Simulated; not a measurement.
# Mg2Pd4, LDA: a self-consistent calculation at fixed positions

Program: an electronic-structure code (development build), plane waves with its own PAW datasets. The cell is a known structure type with other elements put in, at an estimated volume. It was generated, and needn't be a real material.

## Input

Lengths are in Å, energies in eV and positions fractional. Keys for the starting density, mixing and convergence are left out.

```yaml
crystal:
  lattice:
    - [5.24251834, 0.0, 0.0]
    - [0.0, 5.24251834, 0.0]
    - [0.0, 0.0, 3.47122365]
  atoms:
    - { symbol: Mg, position: [0.0, 0.0, 0.0] }
    - { symbol: Mg, position: [0.5, 0.5, 0.5] }
    - { symbol: Pd, position: [0.3051, 0.3051, 0.0] }
    - { symbol: Pd, position: [0.1949, 0.8051, 0.5] }
    - { symbol: Pd, position: [0.6949, 0.6949, 0.0] }
    - { symbol: Pd, position: [0.8051, 0.1949, 0.5] }
kpoints:
  mp_grid: { grid: [4, 4, 5], shift: [0.0, 0.0, 0.5] }
magnetization:
  spin_polarized: true
  magnetic_field: -69.64
scf:
  occupations: { method: fermi_dirac }
hamiltonian:
  pseudopotentials: { kind: paw }
  xc: lda
basis:
  ecutwfc: 420
```

## Result

- Free energy: -31177.7487 eV per cell, -5196.2914 eV per atom (its zero depends on the PAW datasets)
- Energy extrapolated to zero smearing: -31177.7181 eV per cell
- Valence electrons: 92
- k-points at the start of the run: 18
- Spin: collinear, with every site's spin moment under 0.01 μB

Electrons near each atom are the smooth valence density's integral over a sphere (radii in Å: Mg 1.40, Pd 1.40). The spheres may overlap, only waves up to 11 Å⁻¹ are summed, and the values aren't ionic charges.

| Atom | Electrons |
|---|---|
| Mg 1 | 10.59 |
| Mg 2 | 10.59 |
| Pd 3 | 17.38 |
| Pd 4 | 17.38 |
| Pd 5 | 17.38 |
| Pd 6 | 17.38 |

Long-wave Fourier components of the smooth valence density, as its integral over the cell times exp(-iG·r), in electrons:

| h k l | d, Å | Re | Im |
|---|---|---|---|
| 1 1 0 | 3.707 | 21.8 | 0.00 |
| 1 -1 0 | 3.707 | 21.8 | 0.00 |
| 0 1 1 | 2.894 | -1.39 | 0.00 |
| 0 1 -1 | 2.894 | -1.39 | 0.00 |
| 1 0 1 | 2.894 | -1.39 | 0.00 |
| 1 0 -1 | 2.894 | -1.39 | 0.00 |
| 0 2 0 | 2.621 | -18.4 | 0.00 |
| 2 0 0 | 2.621 | -18.4 | 0.00 |
| 1 1 1 | 2.534 | -35.3 | 0.00 |
| 1 1 -1 | 2.534 | -35.3 | 0.00 |
| 1 -1 1 | 2.534 | 35.3 | 0.00 |
| 1 -1 -1 | 2.534 | 35.3 | 0.00 |
| 1 2 0 | 2.345 | 22.1 | 0.00 |
| 1 -2 0 | 2.345 | -22.1 | 0.00 |

This state isn't known to be the ground state.
